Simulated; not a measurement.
# S6RuBa2Ho, PBE: a self-consistent calculation at fixed positions

Program: an electronic-structure code (development build), plane waves with its own PAW datasets. The cell is a known structure type with other elements put in, then strained and with its atoms displaced. It was generated, and needn't be a real material.

## Input

Lengths are in Å, energies in eV and positions fractional. Keys for the starting density, mixing and convergence are left out.

```yaml
crystal:
  lattice:
    - [-0.015843, 4.755452, 4.755718]
    - [4.738739, -0.005531, 4.745407]
    - [4.749377, 4.755778, -0.016169]
  atoms:
    - { symbol: S, position: [0.766396, 0.237491, 0.239124] }
    - { symbol: S, position: [0.225232, 0.776974, 0.227951] }
    - { symbol: S, position: [0.24122, 0.773086, 0.771381] }
    - { symbol: S, position: [0.781367, 0.236966, 0.749527] }
    - { symbol: S, position: [0.241545, 0.228584, 0.767338] }
    - { symbol: S, position: [0.774535, 0.768261, 0.221064] }
    - { symbol: Ru, position: [0.992936, 0.999122, 0.998416] }
    - { symbol: Ba, position: [0.267416, 0.24196, 0.248282] }
    - { symbol: Ba, position: [0.751305, 0.752412, 0.746543] }
    - { symbol: Ho, position: [0.495281, 0.500867, 0.507357] }
kpoints:
  mp_grid: { grid: [3, 4, 3], shift: [0.5, 0.0, 0.5] }
magnetization:
  spin_polarized: false
scf:
  occupations: { method: fermi_dirac }
  lower_state_search: "off"
hamiltonian:
  pseudopotentials: { kind: paw }
  xc: pbe
basis:
  ecutwfc: 420
```

## Result

- Free energy: -34518.5860 eV per cell, -3451.8586 eV per atom (its zero depends on the PAW datasets)
- Energy extrapolated to zero smearing: -34518.1806 eV per cell
- Valence electrons: 93
- k-points at the start of the run: 19
- Spin: not polarised

Electrons near each atom are the smooth valence density's integral over a sphere (radii in Å: S 1.32, Ru 1.40, Ba 1.40, Ho 1.40). The spheres may overlap, only waves up to 11 Å⁻¹ are summed, and the values aren't ionic charges.

| Atom | Electrons |
|---|---|
| S 1 | 5.48 |
| S 2 | 5.52 |
| S 3 | 5.58 |
| S 4 | 5.55 |
| S 5 | 5.49 |
| S 6 | 5.59 |
| Ru 7 | 16.10 |
| Ba 8 | 7.34 |
| Ba 9 | 7.34 |
| Ho 10 | 19.24 |

Long-wave Fourier components of the smooth valence density, as its integral over the cell times exp(-iG·r), in electrons:

| h k l | d, Å | Re | Im |
|---|---|---|---|
| 0 0 1 | 5.503 | -1.60 | 1.02 |
| 1 0 0 | 5.502 | -1.83 | 0.01 |
| 0 1 0 | 5.486 | -0.63 | 0.08 |
| 1 1 1 | 5.478 | -1.05 | 1.05 |
| 1 1 0 | 4.759 | 26.5 | 0.86 |
| 1 0 1 | 4.758 | 26.6 | -0.11 |
| 0 1 1 | 4.752 | 26.5 | 0.10 |
| 1 0 -1 | 3.372 | 27.1 | 0.78 |
| 0 1 -1 | 3.367 | 27.3 | 1.46 |
| 1 -1 0 | 3.364 | 27.2 | -0.28 |
| 2 1 1 | 3.363 | 27.1 | 0.26 |
| 1 1 2 | 3.361 | 27.2 | 0.15 |
| 1 2 1 | 3.353 | 27.2 | 0.74 |
| 1 1 -1 | 2.874 | -5.29 | -0.43 |

This state isn't known to be the ground state.
